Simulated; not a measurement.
# Fe4C4O12, PBE +U: a self-consistent calculation at fixed positions

Program: an electronic-structure code (development build), plane waves with its own PAW datasets. The cell matches entry 9015167 of the Crystallography Open Database, at 1.033 times its volume per atom.

## Input

Lengths are in Å, energies in eV and positions fractional. Keys for the starting density, mixing and convergence are left out.

```yaml
crystal:
  lattice:
    - [0.0, 2.63772826, 9.07874153]
    - [-2.28434482, -1.31887424, 9.07874153]
    - [2.28434482, -1.31887424, 9.07874153]
  atoms:
    - { symbol: Fe, position: [0.0, 0.0, 0.0], spin: 4.0 }
    - { symbol: Fe, position: [0.5, 0.5, 0.5], spin: 4.0 }
    - { symbol: Fe, position: [0.25, 0.25, 0.25], spin: -4.0 }
    - { symbol: Fe, position: [0.75, 0.75, 0.75], spin: -4.0 }
    - { symbol: C, position: [0.125, 0.125, 0.125] }
    - { symbol: C, position: [0.625, 0.625, 0.625] }
    - { symbol: C, position: [0.375, 0.375, 0.375] }
    - { symbol: C, position: [0.875, 0.875, 0.875] }
    - { symbol: O, position: [0.125, 0.8471, 0.4029] }
    - { symbol: O, position: [0.625, 0.3471, 0.9029] }
    - { symbol: O, position: [0.4029, 0.125, 0.8471] }
    - { symbol: O, position: [0.9029, 0.625, 0.3471] }
    - { symbol: O, position: [0.3471, 0.9029, 0.625] }
    - { symbol: O, position: [0.8471, 0.4029, 0.125] }
    - { symbol: O, position: [0.375, 0.6529, 0.0971] }
    - { symbol: O, position: [0.875, 0.1529, 0.5971] }
    - { symbol: O, position: [0.0971, 0.375, 0.6529] }
    - { symbol: O, position: [0.5971, 0.875, 0.1529] }
    - { symbol: O, position: [0.1529, 0.5971, 0.875] }
    - { symbol: O, position: [0.6529, 0.0971, 0.375] }
kpoints:
  mp_grid: { grid: [5, 5, 5], shift: [0.5, 0.5, 0.5] }
magnetization:
  spin_polarized: true
scf:
  occupations: { method: fermi_dirac }
hamiltonian:
  pseudopotentials: { kind: paw }
  xc: pbe
  hubbard:
    projectors: all-electron-ortho-atomic
    sites: [{ species: Fe, l: d, u_eff: 6.97 }]
basis:
  ecutwfc: 420
```

## Result

- Free energy: -25720.7307 eV per cell, -1286.0365 eV per atom (its zero depends on the PAW datasets)
- Energy extrapolated to zero smearing: -25720.7307 eV per cell
- Valence electrons: 152
- k-points at the start of the run: 63 (the crystal's symmetry wasn't imposed)
- Spin: collinear
- Total spin moment of the cell: about 0.0 μB

Electrons near each atom are the smooth valence density's integral over a sphere (radii in Å: Fe 1.40, C 1.06, O 0.95). The spheres may overlap, only waves up to 11 Å⁻¹ are summed, and the values aren't ionic charges. The spin moments are the program's own, from other spheres that don't overlap.

| Atom | Electrons | Spin moment, μB |
|---|---|---|
| Fe 1 | 15.94 | 3.40 |
| Fe 2 | 15.94 | 3.40 |
| Fe 3 | 15.94 | -3.40 |
| Fe 4 | 15.94 | -3.40 |
| C 5 | 6.19 | 0.00 |
| C 6 | 6.19 | 0.00 |
| C 7 | 6.19 | 0.00 |
| C 8 | 6.19 | 0.00 |
| O 9 | 6.09 | 0.00 |
| O 10 | 6.09 | 0.00 |
| O 11 | 6.09 | 0.00 |
| O 12 | 6.09 | 0.00 |
| O 13 | 6.09 | 0.00 |
| O 14 | 6.09 | 0.00 |
| O 15 | 6.09 | 0.00 |
| O 16 | 6.09 | 0.00 |
| O 17 | 6.09 | 0.00 |
| O 18 | 6.09 | 0.00 |
| O 19 | 6.09 | 0.00 |
| O 20 | 6.09 | 0.00 |

Long-wave Fourier components of the smooth valence density, as its integral over the cell times exp(-iG·r), in electrons:

| h k l | d, Å | Re | Im |
|---|---|---|---|
| 1 0 0 | 3.916 | 0.00 | -0.03 |
| 0 1 0 | 3.916 | 0.00 | 0.02 |
| 0 1 1 | 3.800 | 0.06 | 0.00 |
| 1 0 1 | 3.800 | -0.03 | 0.00 |
| 1 1 0 | 3.800 | -0.03 | 0.00 |
| 1 1 2 | 3.421 | 26.6 | 0.00 |
| 1 2 1 | 3.421 | 26.8 | 0.00 |
| 2 1 1 | 3.421 | 26.6 | 0.00 |
| 1 2 2 | 3.201 | 0.00 | 0.04 |
| 2 1 2 | 3.201 | 0.00 | -0.09 |
| 2 2 1 | 3.201 | 0.00 | 0.05 |
| 2 2 3 | 2.774 | 0.00 | 0.03 |
| 2 3 2 | 2.774 | 0.00 | -0.14 |
| 3 2 2 | 2.774 | 0.00 | 0.12 |

This state isn't known to be the ground state.
